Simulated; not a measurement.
# Bi4Cu4, HSE06: a self-consistent calculation at fixed positions

Program: an electronic-structure code (development build), plane waves with its own PAW datasets. The cell is strained, with displaced atoms. It was generated, and needn't be a real material.

## Input

Lengths are in Å, energies in eV and positions fractional. Keys for the starting density, mixing and convergence are left out.

```yaml
crystal:
  lattice:
    - [5.13482, 0.021351, 0.111889]
    - [0.017409, 4.193447, -0.085844]
    - [0.169624, -0.159615, 7.960822]
  atoms:
    - { symbol: Bi, position: [0.258595, 0.499836, 0.1758] }
    - { symbol: Bi, position: [0.753808, 0.512571, 0.825728] }
    - { symbol: Cu, position: [0.224959, 0.007538, 0.407176] }
    - { symbol: Cu, position: [0.744353, 0.997789, 0.575157] }
    - { symbol: Bi, position: [0.258209, 0.019186, 0.748105] }
    - { symbol: Bi, position: [0.759408, 0.014357, 0.24624] }
    - { symbol: Cu, position: [0.00539, 0.488756, 0.518825] }
    - { symbol: Cu, position: [0.529222, 0.441005, 0.509717] }
kpoints:
  mp_grid: { grid: [2, 3, 1], shift: [0, 0, 0] }
magnetization:
  spin_polarized: false
scf:
  occupations: { method: fermi_dirac }
hamiltonian:
  pseudopotentials: { kind: paw }
  xc: hse06
basis:
  ecutwfc: 420
```

## Result

The hybrid ran on the mesh above. Its free energy and density were then corrected to a 4×4×3 mesh, by adding the change that a PBE run showed between the two meshes.

- Free energy: -76097.2302 eV per cell, -9512.1538 eV per atom (its zero depends on the PAW datasets)
- Valence electrons: 136
- k-points at the start of the run: 4
- Spin: not polarised

Electrons near each atom are the smooth valence density's integral over a sphere (radii in Å: Bi 1.40, Cu 1.40). The spheres may overlap, only waves up to 11 Å⁻¹ are summed, and the values aren't ionic charges.

| Atom | Electrons |
|---|---|
| Bi 1 | 12.81 |
| Bi 2 | 12.81 |
| Cu 3 | 18.71 |
| Cu 4 | 18.85 |
| Bi 5 | 12.80 |
| Bi 6 | 12.81 |
| Cu 7 | 18.71 |
| Cu 8 | 18.71 |

Long-wave Fourier components of the smooth valence density, as the integral over the cell of the density times exp(-iG·r), in electrons:

| h k l | d, Å | Re | Im |
|---|---|---|---|
| 0 0 1 | 7.950 | -55.3 | 1.46 |
| 1 0 0 | 5.131 | 2.12 | 2.78 |
| 1 0 1 | 4.399 | -16.4 | -4.28 |
| 1 0 -1 | 4.229 | 12.4 | -1.90 |
| 0 1 0 | 4.191 | 1.04 | -9.09 |
| 0 0 2 | 3.975 | 15.7 | -4.61 |
| 0 1 -1 | 3.771 | -5.11 | 11.9 |
| 0 1 1 | 3.646 | -5.76 | 3.36 |
| 1 1 0 | 3.261 | 0.04 | 2.40 |
| 1 -1 0 | 3.231 | 1.83 | -6.07 |
| 1 0 2 | 3.211 | 13.3 | 6.77 |
| 1 0 -2 | 3.079 | -12.1 | 3.90 |
| 1 -1 1 | 3.056 | 16.2 | 3.41 |
| 1 1 -1 | 3.022 | -15.6 | 2.86 |

This state isn't known to be the ground state.
